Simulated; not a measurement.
# H2Fe2O4, revPBE: a self-consistent calculation at fixed positions

Program: an electronic-structure code (development build), plane waves with its own PAW datasets. The cell matches entry 1538421 of the Crystallography Open Database, at 0.960 times its volume per atom.

## Input

Lengths are in Å, energies in eV and positions fractional. Keys for the starting density, mixing and convergence are left out.

```yaml
crystal:
  lattice:
    - [1.50952104, 6.17127719, 0.0]
    - [1.50952104, -6.17127719, 0.0]
    - [0.0, 0.0, -3.81820027]
  atoms:
    - { symbol: H, position: [0.0, 0.0, 0.0] }
    - { symbol: H, position: [0.0, 0.0, 0.5] }
    - { symbol: Fe, position: [0.325, 0.675, 0.75] }
    - { symbol: Fe, position: [0.675, 0.325, 0.25] }
    - { symbol: O, position: [0.706, 0.294, 0.75] }
    - { symbol: O, position: [0.294, 0.706, 0.25] }
    - { symbol: O, position: [0.925, 0.075, 0.75] }
    - { symbol: O, position: [0.075, 0.925, 0.25] }
kpoints:
  mp_grid: { grid: [6, 6, 5], shift: [0.5, 0.5, 0.5] }
magnetization:
  spin_polarized: false
scf:
  occupations: { method: methfessel_paxton, width: 0.1511 }
  lower_state_search: "off"
hamiltonian:
  pseudopotentials: { kind: paw }
  xc: revpbe
basis:
  ecutwfc: 420
```

## Result

- Free energy: -11271.5932 eV per cell, -1408.9492 eV per atom (its zero depends on the PAW datasets)
- Energy extrapolated to zero smearing: -11271.5923 eV per cell
- Valence electrons: 58
- k-points at the start of the run: 36
- Spin: not polarised

Electrons near each atom are the smooth valence density's integral over a sphere (radii in Å: H 0.66, Fe 1.40, O 0.95). The spheres may overlap, only waves up to 11 Å⁻¹ are summed, and the values aren't ionic charges.

| Atom | Electrons |
|---|---|
| H 1 | 0.63 |
| H 2 | 0.63 |
| Fe 3 | 16.26 |
| Fe 4 | 16.26 |
| O 5 | 5.64 |
| O 6 | 5.64 |
| O 7 | 5.71 |
| O 8 | 5.71 |

Long-wave Fourier components of the smooth valence density, as its integral over the cell times exp(-iG·r), in electrons:

| h k l | d, Å | Re | Im |
|---|---|---|---|
| 1 -1 0 | 6.171 | -18.4 | 0.00 |
| 1 -1 1 | 3.247 | -21.7 | 0.00 |
| 1 -1 -1 | 3.247 | 21.7 | 0.00 |
| 2 -2 0 | 3.086 | -4.84 | 0.00 |
| 0 1 0 | 2.933 | -3.74 | 0.00 |
| 1 0 0 | 2.933 | -3.74 | 0.00 |
| 1 -2 0 | 2.434 | 27.1 | 0.00 |
| 2 -1 0 | 2.434 | 27.1 | 0.00 |
| 2 -2 1 | 2.400 | 4.94 | 0.00 |
| 2 -2 -1 | 2.400 | -4.94 | 0.00 |
| 0 1 1 | 2.326 | -6.94 | 0.00 |
| 0 1 -1 | 2.326 | 6.94 | 0.00 |
| 1 0 1 | 2.326 | 6.94 | 0.00 |
| 1 0 -1 | 2.326 | -6.94 | 0.00 |

This state isn't known to be the ground state.
